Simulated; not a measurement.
# CoRuLi2, PBE: a self-consistent calculation at fixed positions

Program: an electronic-structure code (development build), plane waves with its own PAW datasets. The cell is a known structure type with other elements put in, then strained and with its atoms displaced. It was generated, and needn't be a real material.

## Input

Lengths are in Å, energies in eV and positions fractional. Keys for the starting density, mixing and convergence are left out.

```yaml
crystal:
  lattice:
    - [-0.026336, 2.759716, 2.905253]
    - [2.949483, -0.049128, 2.928045]
    - [2.951652, 2.784677, -0.051297]
  atoms:
    - { symbol: Co, position: [0.952954, 0.934131, 0.040193] }
    - { symbol: Ru, position: [0.659545, 0.815005, 0.794736] }
    - { symbol: Li, position: [0.197799, 0.373887, 0.271848] }
    - { symbol: Li, position: [0.534497, 0.554082, 0.458793] }
kpoints:
  mp_grid: { grid: [5, 5, 5], shift: [0.0, 0.5, 0.5] }
magnetization:
  spin_polarized: false
scf:
  occupations: { method: gaussian, width: 0.1525 }
  lower_state_search: "off"
hamiltonian:
  pseudopotentials: { kind: paw }
  xc: pbe
basis:
  ecutwfc: 420
```

## Result

- Free energy: -11411.6984 eV per cell, -2852.9246 eV per atom (its zero depends on the PAW datasets)
- Energy extrapolated to zero smearing: -11411.6653 eV per cell
- Valence electrons: 39
- k-points at the start of the run: 63
- Spin: not polarised

Electrons near each atom are the smooth valence density's integral over a sphere (radii in Å: Co 1.39, Ru 1.40, Li 1.40). The spheres may overlap, only waves up to 11 Å⁻¹ are summed, and the values aren't ionic charges.

| Atom | Electrons |
|---|---|
| Co 1 | 17.03 |
| Ru 2 | 15.24 |
| Li 3 | 3.77 |
| Li 4 | 3.52 |

Long-wave Fourier components of the smooth valence density, as its integral over the cell times exp(-iG·r), in electrons:

| h k l | d, Å | Re | Im |
|---|---|---|---|
| 0 0 1 | 3.376 | 13.6 | 4.31 |
| 0 1 0 | 3.375 | 13.0 | 14.4 |
| 1 0 0 | 3.336 | 5.68 | 11.2 |
| 1 1 1 | 3.297 | 9.75 | -2.28 |
| 0 1 1 | 2.963 | 5.74 | 9.46 |
| 1 1 0 | 2.941 | -0.02 | 6.47 |
| 1 0 1 | 2.796 | 3.51 | -2.30 |
| 1 0 -1 | 2.098 | 15.3 | 9.80 |
| 1 2 1 | 2.078 | 13.1 | 2.09 |
| 0 1 -1 | 2.053 | 16.0 | 3.54 |
| 1 -1 0 | 2.042 | 15.1 | 5.30 |
| 1 1 2 | 2.025 | 17.4 | -1.39 |
| 2 1 1 | 2.001 | 14.9 | 7.96 |
| 1 1 -1 | 1.783 | 1.53 | 10.9 |

This state isn't known to be the ground state.
